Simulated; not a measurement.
# As2F10Ca2, a composed functional: a self-consistent calculation at fixed positions

Program: an electronic-structure code (development build), plane waves with its own PAW datasets. The cell is a known structure type with other elements put in, at an estimated volume. It was generated, and needn't be a real material.

## Input

Lengths are in Å, energies in eV and positions fractional. Keys for the starting density, mixing and convergence are left out.

```yaml
crystal:
  lattice:
    - [4.588775, 3.298007, 0.0]
    - [4.588775, -3.298007, 0.0]
    - [3.347446, 0.0, -6.909141]
  atoms:
    - { symbol: As, position: [0.0, 0.0, 0.0] }
    - { symbol: As, position: [0.0, 0.0, 0.5] }
    - { symbol: F, position: [0.7497, 0.7957, 0.1174] }
    - { symbol: F, position: [0.2043, 0.2503, 0.3826] }
    - { symbol: F, position: [0.2503, 0.2043, 0.8826] }
    - { symbol: F, position: [0.7957, 0.7497, 0.6174] }
    - { symbol: Ca, position: [0.5426, 0.4574, 0.75] }
    - { symbol: Ca, position: [0.4574, 0.5426, 0.25] }
    - { symbol: F, position: [0.7163, 0.3031, 0.0291] }
    - { symbol: F, position: [0.6969, 0.2837, 0.4709] }
    - { symbol: F, position: [0.2837, 0.6969, 0.9709] }
    - { symbol: F, position: [0.3031, 0.7163, 0.5291] }
    - { symbol: F, position: [0.9279, 0.0721, 0.75] }
    - { symbol: F, position: [0.0721, 0.9279, 0.25] }
kpoints:
  mp_grid: { grid: [4, 4, 3], shift: [0.5, 0.5, 0.5] }
magnetization:
  spin_polarized: false
scf:
  occupations: { method: fermi_dirac, width: 0.0741 }
  lower_state_search: "off"
hamiltonian:
  pseudopotentials: { kind: paw }
  xc: { exchange: r2scan, correlation: pbe }
basis:
  ecutwfc: 500
```

## Result

- Free energy: -21479.1837 eV per cell, -1534.2274 eV per atom (its zero depends on the PAW datasets)
- Energy extrapolated to zero smearing: -21479.1837 eV per cell
- Valence electrons: 120
- k-points at the start of the run: 16
- Spin: not polarised

Electrons near each atom are the smooth valence density's integral over a sphere (radii in Å: As 1.40, F 0.96, Ca 1.40). The spheres may overlap, only waves up to 11 Å⁻¹ are summed, and the values aren't ionic charges.

| Atom | Electrons |
|---|---|
| As 1 | 14.77 |
| As 2 | 14.77 |
| F 3 | 6.80 |
| F 4 | 6.80 |
| F 5 | 6.80 |
| F 6 | 6.80 |
| Ca 7 | 8.42 |
| Ca 8 | 8.42 |
| F 9 | 6.79 |
| F 10 | 6.79 |
| F 11 | 6.79 |
| F 12 | 6.79 |
| F 13 | 6.81 |
| F 14 | 6.81 |

Long-wave Fourier components of the smooth valence density, as its integral over the cell times exp(-iG·r), in electrons:

| h k l | d, Å | Re | Im |
|---|---|---|---|
| 0 1 0 | 5.154 | 18.4 | 0.00 |
| 1 0 0 | 5.154 | 18.4 | 0.00 |
| 0 1 1 | 4.805 | 5.90 | 0.00 |
| 1 0 1 | 4.805 | -5.90 | 0.00 |
| 1 1 0 | 4.130 | 49.9 | 0.00 |
| 0 1 -1 | 3.679 | -2.97 | 0.00 |
| 1 0 -1 | 3.679 | 2.97 | 0.00 |
| 1 1 2 | 3.507 | 22.6 | 0.00 |
| 0 0 2 | 3.455 | 21.4 | 0.00 |
| 0 1 2 | 3.317 | 39.4 | 0.00 |
| 1 0 2 | 3.317 | 39.4 | 0.00 |
| 1 -1 0 | 3.298 | 40.6 | 0.00 |
| 1 -1 1 | 2.976 | -0.81 | 0.00 |
| 1 -1 -1 | 2.976 | 0.81 | 0.00 |

This state isn't known to be the ground state.
